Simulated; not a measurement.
# CO3NH5, PBE: a self-consistent calculation at fixed positions

Program: an electronic-structure code (development build), plane waves with its own PAW datasets. The system is an isolated atom, molecule or cluster in a periodic box.

## Input

Lengths are in Å, energies in eV and positions fractional. Keys for the starting density, mixing and convergence are left out.

```yaml
crystal:
  lattice:
    - [12.360607, 0.0, 0.0]
    - [0.0, 11.944875, 0.0]
    - [0.0, 0.0, 13.181475]
  atoms:
    - { symbol: C, position: [0.460884477, 0.553844863, 0.49617066] }
    - { symbol: O, position: [0.460495945, 0.443305981, 0.502816319] }
    - { symbol: O, position: [0.430960858, 0.594886967, 0.596149888] }
    - { symbol: O, position: [0.54690606, 0.60060138, 0.456095149] }
    - { symbol: "N", position: [0.464833316, 0.39939862, 0.396542976] }
    - { symbol: H, position: [0.388835819, 0.586133698, 0.454179748] }
    - { symbol: H, position: [0.488340857, 0.577951579, 0.638070361] }
    - { symbol: H, position: [0.61403459, 0.574015499, 0.512977279] }
    - { symbol: H, position: [0.38596541, 0.421536129, 0.367685075] }
    - { symbol: H, position: [0.522943919, 0.432910007, 0.361929639] }
kpoints:
  mp_grid: { grid: [1, 1, 1], shift: [0.0, 0.0, 0.0] }
magnetization:
  spin_polarized: false
scf:
  occupations: { method: fermi_dirac }
  lower_state_search: "off"
hamiltonian:
  pseudopotentials: { kind: paw }
  xc: pbe
basis:
  ecutwfc: 420
```

## Result

- Free energy: -2412.6426 eV per cell, -241.2643 eV per atom (its zero depends on the PAW datasets)
- Energy extrapolated to zero smearing: -2412.6426 eV per cell
- Valence electrons: 32
- k-points at the start of the run: 1
- Spin: not polarised

Electrons near each atom are the smooth valence density's integral over a sphere (radii in Å: C 1.06, O 0.95, N 1.02, H 0.66). The spheres may overlap, only waves up to 11 Å⁻¹ are summed, and the values aren't ionic charges.

| Atom | Electrons |
|---|---|
| C 1 | 5.64 |
| O 2 | 5.96 |
| O 3 | 5.98 |
| O 4 | 5.93 |
| N 5 | 5.35 |
| H 6 | 0.87 |
| H 7 | 1.19 |
| H 8 | 0.68 |
| H 9 | 0.86 |
| H 10 | 1.12 |

Long-wave Fourier components of the smooth valence density, as its integral over the cell times exp(-iG·r), in electrons:

| h k l | d, Å | Re | Im |
|---|---|---|---|
| 0 0 1 | 13.181 | -28.1 | -2.06 |
| 1 0 0 | 12.361 | -29.3 | -4.92 |
| 0 1 0 | 11.945 | -26.7 | 3.62 |
| 1 0 1 | 9.017 | 26.6 | 6.02 |
| 1 0 -1 | 9.017 | 24.9 | 2.00 |
| 0 1 1 | 8.851 | 20.2 | -1.92 |
| 0 1 -1 | 8.851 | 26.9 | -5.08 |
| 1 1 0 | 8.589 | 24.0 | 1.16 |
| 1 -1 0 | 8.589 | 25.1 | 7.30 |
| 1 1 1 | 7.196 | -18.7 | -0.51 |
| 1 1 -1 | 7.196 | -23.4 | -0.50 |
| 1 -1 1 | 7.196 | -26.0 | -9.55 |
| 1 -1 -1 | 7.196 | -18.4 | -3.41 |
| 0 0 2 | 6.591 | 18.4 | 3.27 |

This state isn't known to be the ground state.
